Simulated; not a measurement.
# Lu6Te2Pd2, r2SCAN: a self-consistent calculation at fixed positions

Program: an electronic-structure code (development build), plane waves with its own PAW datasets. The cell is a crystal's, with a point defect. It was generated, and needn't be a real material.

## Input

Lengths are in Å, energies in eV and positions fractional. Keys for the starting density, mixing and convergence are left out.

```yaml
crystal:
  lattice:
    - [-1.940542, 7.375012, 4.728183]
    - [3.820531, 0.005523, -0.033771]
    - [1.962141, 7.519732, -4.95197]
  atoms:
    - { symbol: Lu, position: [0.953227, 0.968007, 0.007106] }
    - { symbol: Te, position: [0.272739, 0.761456, 0.739505] }
    - { symbol: Lu, position: [0.869861, 0.210278, 0.420371] }
    - { symbol: Lu, position: [0.634854, 0.274177, 0.080228] }
    - { symbol: Pd, position: [0.693384, 0.937198, 0.820159] }
    - { symbol: Pd, position: [0.165647, 0.865887, 0.319619] }
    - { symbol: Lu, position: [0.328033, 0.64364, 0.047311] }
    - { symbol: Lu, position: [0.92321, 0.650726, 0.712782] }
    - { symbol: Lu, position: [0.574716, 0.393257, 0.702222] }
    - { symbol: Te, position: [0.670702, 0.557776, 0.367135] }
kpoints:
  mp_grid: { grid: [3, 5, 3], shift: [0.0, 0.0, 0.0] }
magnetization:
  spin_polarized: false
scf:
  occupations: { method: fermi_dirac }
  lower_state_search: "off"
hamiltonian:
  pseudopotentials: { kind: paw }
  xc: r2scan
basis:
  ecutwfc: 500
```

## Result

- Free energy: -116428.2710 eV per cell, -11642.8271 eV per atom (its zero depends on the PAW datasets)
- Energy extrapolated to zero smearing: -116428.1547 eV per cell
- Valence electrons: 218
- k-points at the start of the run: 23
- Spin: not polarised

Electrons near each atom are the smooth valence density's integral over a sphere (radii in Å: Lu 1.40, Te 1.40, Pd 1.40). The spheres may overlap, only waves up to 11 Å⁻¹ are summed, and the values aren't ionic charges.

| Atom | Electrons |
|---|---|
| Lu 1 | 22.76 |
| Te 2 | 14.21 |
| Lu 3 | 22.98 |
| Lu 4 | 22.88 |
| Pd 5 | 17.71 |
| Pd 6 | 17.17 |
| Lu 7 | 22.78 |
| Lu 8 | 23.01 |
| Lu 9 | 23.12 |
| Te 10 | 14.44 |

Long-wave Fourier components of the smooth valence density, as its integral over the cell times exp(-iG·r), in electrons:

| h k l | d, Å | Re | Im |
|---|---|---|---|
| 0 0 1 | 8.204 | 22.6 | 18.5 |
| 1 0 0 | 7.987 | 5.30 | 41.8 |
| 1 0 1 | 7.445 | -28.7 | -20.5 |
| 1 0 -1 | 4.821 | -1.55 | -4.28 |
| 1 0 2 | 4.467 | -1.43 | 26.8 |
| 2 0 1 | 4.361 | -6.68 | 17.7 |
| 0 0 2 | 4.102 | -7.32 | -1.14 |
| 2 0 0 | 3.994 | -10.5 | 0.14 |
| 2 0 2 | 3.723 | 9.55 | 10.5 |
| 0 1 1 | 3.703 | -4.78 | 0.45 |
| 1 -1 0 | 3.698 | -12.3 | -21.5 |
| 1 -1 -1 | 3.573 | -5.76 | 12.4 |
| 0 1 0 | 3.531 | -5.73 | 14.6 |
| 0 1 2 | 3.238 | 12.7 | 2.17 |

This state isn't known to be the ground state.
